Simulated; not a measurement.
# Br2F8Rb2, a composed functional: a self-consistent calculation at fixed positions

Program: an electronic-structure code (development build), plane waves with its own PAW datasets. The cell matches entry 1541190 of the Crystallography Open Database, at 1.003 times its volume per atom.

## Input

Lengths are in Å, energies in eV and positions fractional. Keys for the starting density, mixing and convergence are left out.

```yaml
crystal:
  lattice:
    - [0.0, 6.356847, 0.0]
    - [6.356847, 0.0, 0.0]
    - [3.178424, 3.178424, -5.749789]
  atoms:
    - { symbol: Br, position: [0.5, 0.0, 0.0] }
    - { symbol: Br, position: [0.0, 0.5, 0.0] }
    - { symbol: F, position: [0.7652, 0.2652, 0.7676] }
    - { symbol: F, position: [0.2652, 0.4672, 0.7676] }
    - { symbol: F, position: [0.4672, 0.9672, 0.7676] }
    - { symbol: F, position: [0.9672, 0.7652, 0.7676] }
    - { symbol: F, position: [0.7348, 0.5328, 0.2324] }
    - { symbol: F, position: [0.2348, 0.7348, 0.2324] }
    - { symbol: F, position: [0.0328, 0.2348, 0.2324] }
    - { symbol: F, position: [0.5328, 0.0328, 0.2324] }
    - { symbol: Rb, position: [0.0, 0.0, 0.0] }
    - { symbol: Rb, position: [0.5, 0.5, 0.0] }
kpoints:
  mp_grid: { grid: [3, 3, 3], shift: [0.0, 0.0, 0.0] }
magnetization:
  spin_polarized: false
scf:
  occupations: { method: methfessel_paxton, width: 0.1411 }
  lower_state_search: "off"
hamiltonian:
  pseudopotentials: { kind: paw }
  xc: { exchange: { rpbe: 0.69, b88: 0.31 }, correlation: pbesol }
basis:
  ecutwfc: 420
```

## Result

- Free energy: -18650.6704 eV per cell, -1554.2225 eV per atom (its zero depends on the PAW datasets)
- Energy extrapolated to zero smearing: -18650.6704 eV per cell
- Valence electrons: 88
- k-points at the start of the run: 6
- Spin: not polarised

Electrons near each atom are the smooth valence density's integral over a sphere (radii in Å: Br 1.40, F 0.96, Rb 1.40). The spheres may overlap, only waves up to 11 Å⁻¹ are summed, and the values aren't ionic charges.

| Atom | Electrons |
|---|---|
| Br 1 | 6.80 |
| Br 2 | 6.80 |
| F 3 | 6.68 |
| F 4 | 6.68 |
| F 5 | 6.68 |
| F 6 | 6.68 |
| F 7 | 6.68 |
| F 8 | 6.68 |
| F 9 | 6.68 |
| F 10 | 6.68 |
| Rb 11 | 7.54 |
| Rb 12 | 7.54 |

Long-wave Fourier components of the smooth valence density, as its integral over the cell times exp(-iG·r), in electrons:

| h k l | d, Å | Re | Im |
|---|---|---|---|
| 0 0 1 | 5.750 | 29.9 | 0.00 |
| 1 1 1 | 4.495 | -14.2 | 0.00 |
| 1 -1 0 | 4.495 | -14.2 | 0.00 |
| 1 1 0 | 3.541 | 1.68 | 0.00 |
| 1 1 2 | 3.541 | 1.68 | 0.00 |
| 1 -1 1 | 3.541 | 1.68 | 0.00 |
| 1 -1 -1 | 3.541 | 1.68 | 0.00 |
| 0 2 1 | 3.178 | 1.19 | 0.00 |
| 2 0 1 | 3.178 | 1.19 | 0.00 |
| 0 0 2 | 2.875 | -28.5 | 0.00 |
| 0 2 0 | 2.782 | 10.5 | 0.00 |
| 2 0 0 | 2.782 | 10.5 | 0.00 |
| 2 0 2 | 2.782 | 10.5 | 0.00 |
| 0 2 2 | 2.782 | 10.5 | 0.00 |

This state isn't known to be the ground state.
